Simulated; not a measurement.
# Fe2VGa, a composed functional: a self-consistent calculation at fixed positions

Program: an electronic-structure code (development build), plane waves with its own PAW datasets. The cell is a known structure type with other elements put in, at an estimated volume. It was generated, and needn't be a real material.

## Input

Lengths are in Å, energies in eV and positions fractional. Keys for the starting density, mixing and convergence are left out.

```yaml
crystal:
  lattice:
    - [0.0, 2.890377, 2.890377]
    - [2.890377, 0.0, 2.890377]
    - [2.890377, 2.890377, 0.0]
  atoms:
    - { symbol: Fe, position: [0.25, 0.25, 0.25], spin: 4.0 }
    - { symbol: Fe, position: [0.75, 0.75, 0.75], spin: 4.0 }
    - { symbol: V, position: [0.5, 0.5, 0.5], spin: 2.0 }
    - { symbol: Ga, position: [0.0, 0.0, 0.0] }
kpoints:
  mp_grid: { grid: [5, 5, 5], shift: [0, 0, 0] }
magnetization:
  spin_polarized: true
scf:
  occupations: { method: fermi_dirac }
hamiltonian:
  pseudopotentials: { kind: paw }
  xc:
    exchange: pbe
    correlation: pbe
    exx: { coeff: 0.421, omega: 0.336 }
basis:
  ecutwfc: 420
```

## Result

- Free energy: -15651.7709 eV per cell, -3912.9427 eV per atom (its zero depends on the PAW datasets)
- Energy extrapolated to zero smearing: -15651.7604 eV per cell
- Valence electrons: 58
- k-points at the start of the run: 10
- Spin: collinear
- Total spin moment of the cell: about 3.9 μB

Electrons near each atom are the smooth valence density's integral over a sphere (radii in Å: Fe 1.40, V 1.40, Ga 1.40). The spheres may overlap, only waves up to 11 Å⁻¹ are summed, and the values aren't ionic charges. The spin moments are the program's own, from other spheres that don't overlap.

| Atom | Electrons | Spin moment, μB |
|---|---|---|
| Fe 1 | 15.90 | 3.18 |
| Fe 2 | 15.90 | 3.18 |
| V 3 | 12.51 | -1.99 |
| Ga 4 | 12.67 | 0.01 |

Long-wave Fourier components of the smooth valence density, as its integral over the cell times exp(-iG·r), in electrons:

| h k l | d, Å | Re | Im |
|---|---|---|---|
| 0 0 1 | 3.337 | 0.68 | 0.01 |
| 0 1 0 | 3.337 | 0.68 | 0.01 |
| 1 0 0 | 3.337 | 0.68 | -0.01 |
| 1 1 1 | 3.337 | 0.68 | 0.01 |
| 0 1 1 | 2.890 | -5.27 | 0.02 |
| 1 0 1 | 2.890 | -5.25 | 0.00 |
| 1 1 0 | 2.890 | -5.25 | 0.00 |
| 0 1 -1 | 2.044 | 29.9 | 0.00 |
| 1 0 -1 | 2.044 | 29.9 | -0.01 |
| 1 -1 0 | 2.044 | 29.9 | -0.01 |
| 1 1 2 | 2.044 | 29.9 | 0.01 |
| 1 2 1 | 2.044 | 29.9 | 0.01 |
| 2 1 1 | 2.044 | 29.9 | 0.00 |
| 1 -1 1 | 1.743 | 1.47 | 0.11 |

This state isn't known to be the ground state.
